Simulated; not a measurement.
# Ga6Ti2, r2SCAN: a self-consistent calculation at fixed positions

Program: an electronic-structure code (development build), plane waves with its own PAW datasets. The cell is strained, with displaced atoms. It was generated, and needn't be a real material.

## Input

Lengths are in Å, energies in eV and positions fractional. Keys for the starting density, mixing and convergence are left out.

```yaml
crystal:
  lattice:
    - [-1.935444, 5.817074, 4.575733]
    - [4.036924, 0.056009, -0.000864]
    - [2.047463, 1.817478, -4.368952]
  atoms:
    - { symbol: Ga, position: [0.234173, 0.57502, 0.223191] }
    - { symbol: Ga, position: [0.74479, 0.473456, 0.77845] }
    - { symbol: Ga, position: [0.341251, 0.296173, 0.782862] }
    - { symbol: Ga, position: [0.897556, 0.289651, 0.353689] }
    - { symbol: Ga, position: [0.086381, 0.736485, 0.588644] }
    - { symbol: Ga, position: [0.616301, 0.71527, 0.109002] }
    - { symbol: Ti, position: [0.008, 0.071856, 0.970653] }
    - { symbol: Ti, position: [0.517067, 0.890591, 0.578994] }
kpoints:
  mp_grid: { grid: [3, 5, 4], shift: [0.0, 0.5, 0.5] }
magnetization:
  spin_polarized: false
scf:
  occupations: { method: gaussian, width: 0.04 }
  lower_state_search: "off"
hamiltonian:
  pseudopotentials: { kind: paw }
  xc: r2scan
basis:
  ecutwfc: 500
```

## Result

- Free energy: -27750.9143 eV per cell, -3468.8643 eV per atom (its zero depends on the PAW datasets)
- Energy extrapolated to zero smearing: -27750.9128 eV per cell
- Valence electrons: 102
- k-points at the start of the run: 30
- Spin: not polarised

Electrons near each atom are the smooth valence density's integral over a sphere (radii in Å: Ga 1.40, Ti 1.40). The spheres may overlap, only waves up to 11 Å⁻¹ are summed, and the values aren't ionic charges.

| Atom | Electrons |
|---|---|
| Ga 1 | 12.10 |
| Ga 2 | 12.23 |
| Ga 3 | 12.18 |
| Ga 4 | 12.19 |
| Ga 5 | 12.18 |
| Ga 6 | 12.05 |
| Ti 7 | 10.89 |
| Ti 8 | 10.95 |

Long-wave Fourier components of the smooth valence density, as its integral over the cell times exp(-iG·r), in electrons:

| h k l | d, Å | Re | Im |
|---|---|---|---|
| 1 0 0 | 7.141 | 5.29 | -0.38 |
| 0 0 1 | 4.542 | -0.40 | 7.16 |
| 1 0 -1 | 4.415 | -3.06 | 10.0 |
| 1 -1 -1 | 3.673 | -0.74 | -5.40 |
| 0 1 0 | 3.668 | -13.3 | 5.09 |
| 2 0 0 | 3.571 | 1.09 | -5.31 |
| 0 1 1 | 3.520 | 5.21 | -1.25 |
| 1 -1 0 | 3.440 | -0.75 | 8.79 |
| 1 0 1 | 3.433 | -3.64 | -3.08 |
| 2 0 -1 | 3.273 | -4.67 | -4.41 |
| 1 1 0 | 3.111 | 2.67 | -9.63 |
| 2 -1 -1 | 3.060 | -7.61 | 3.70 |
| 1 1 1 | 2.812 | -1.03 | -13.0 |
| 2 -1 0 | 2.732 | -6.05 | -6.37 |

This state isn't known to be the ground state.
